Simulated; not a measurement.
# Cs2ZnMoO6, r2SCAN: a self-consistent calculation at fixed positions

Program: an electronic-structure code (development build), plane waves with its own PAW datasets. The cell is a slab in vacuum. It was generated, and needn't be a real material.

## Input

Lengths are in Å, energies in eV and positions fractional. Keys for the starting density, mixing and convergence are left out.

```yaml
crystal:
  lattice:
    - [6.175946, 0.0, 0.0]
    - [0.053621, -6.115789, 0.0]
    - [0.0, 0.0, 19.43555904]
  atoms:
    - { symbol: Cs, position: [0.599519, 0.868414, 0.44871774] }
    - { symbol: Cs, position: [0.132786, 0.392961, 0.45215572] }
    - { symbol: Zn, position: [0.571367, 0.406985, 0.56127119] }
    - { symbol: Mo, position: [0.097382, 0.853298, 0.55919324] }
    - { symbol: O, position: [0.61129, 0.375134, 0.43734271] }
    - { symbol: O, position: [0.110843, 0.87545, 0.44927983] }
    - { symbol: O, position: [0.84084, 0.682167, 0.55877123] }
    - { symbol: O, position: [0.341175, 0.617755, 0.56265729] }
    - { symbol: O, position: [0.384572, 0.094762, 0.55522775] }
    - { symbol: O, position: [0.93144, 0.152309, 0.55591837] }
kpoints:
  mp_grid: { grid: [3, 3, 1], shift: [0.0, 0.5, 0.0] }
magnetization:
  spin_polarized: true
scf:
  occupations: { method: fermi_dirac }
hamiltonian:
  pseudopotentials: { kind: paw }
  xc: r2scan
efield:
  axis: 3
  dipole_correction: true
basis:
  ecutwfc: 500
```

## Result

- Free energy: -23069.8712 eV per cell, -2306.9871 eV per atom (its zero depends on the PAW datasets)
- Energy extrapolated to zero smearing: -23069.8597 eV per cell
- Valence electrons: 80
- k-points at the start of the run: 5
- Spin: collinear
- Total spin moment of the cell: about 2.0 μB

Electrons near each atom are the smooth valence density's integral over a sphere (radii in Å: Cs 1.40, Zn 1.40, Mo 1.40, O 0.95). The spheres may overlap, only waves up to 11 Å⁻¹ are summed, and the values aren't ionic charges. The spin moments are the program's own, from other spheres that don't overlap.

| Atom | Electrons | Spin moment, μB |
|---|---|---|
| Cs 1 | 6.71 | 0.02 |
| Cs 2 | 6.72 | 0.01 |
| Zn 3 | 10.97 | 0.00 |
| Mo 4 | 12.43 | -0.08 |
| O 5 | 5.32 | 0.96 |
| O 6 | 5.45 | -0.01 |
| O 7 | 5.57 | -0.01 |
| O 8 | 5.61 | 0.01 |
| O 9 | 5.38 | 0.79 |
| O 10 | 5.46 | 0.26 |

Long-wave Fourier components of the smooth valence density, as its integral over the cell times exp(-iG·r), in electrons:

| h k l | d, Å | Re | Im |
|---|---|---|---|
| 0 0 1 | 19.436 | -74.0 | 8.46 |
| 0 0 2 | 9.718 | 57.2 | -15.4 |
| 0 0 3 | 6.479 | -33.8 | 19.6 |
| 1 0 0 | 6.176 | -0.08 | -4.46 |
| 0 1 0 | 6.116 | -1.18 | 5.20 |
| 1 0 1 | 5.886 | 1.16 | 4.96 |
| 1 0 -1 | 5.886 | -1.37 | 3.47 |
| 0 1 1 | 5.834 | -0.81 | -4.96 |
| 0 1 -1 | 5.834 | 2.61 | -4.64 |
| 1 0 2 | 5.212 | -1.52 | -4.73 |
| 1 0 -2 | 5.212 | 2.75 | -2.36 |
| 0 1 2 | 5.176 | 2.77 | 4.05 |
| 0 1 -2 | 5.176 | -3.08 | 3.37 |
| 0 0 4 | 4.859 | 8.82 | -20.6 |

This state isn't known to be the ground state.
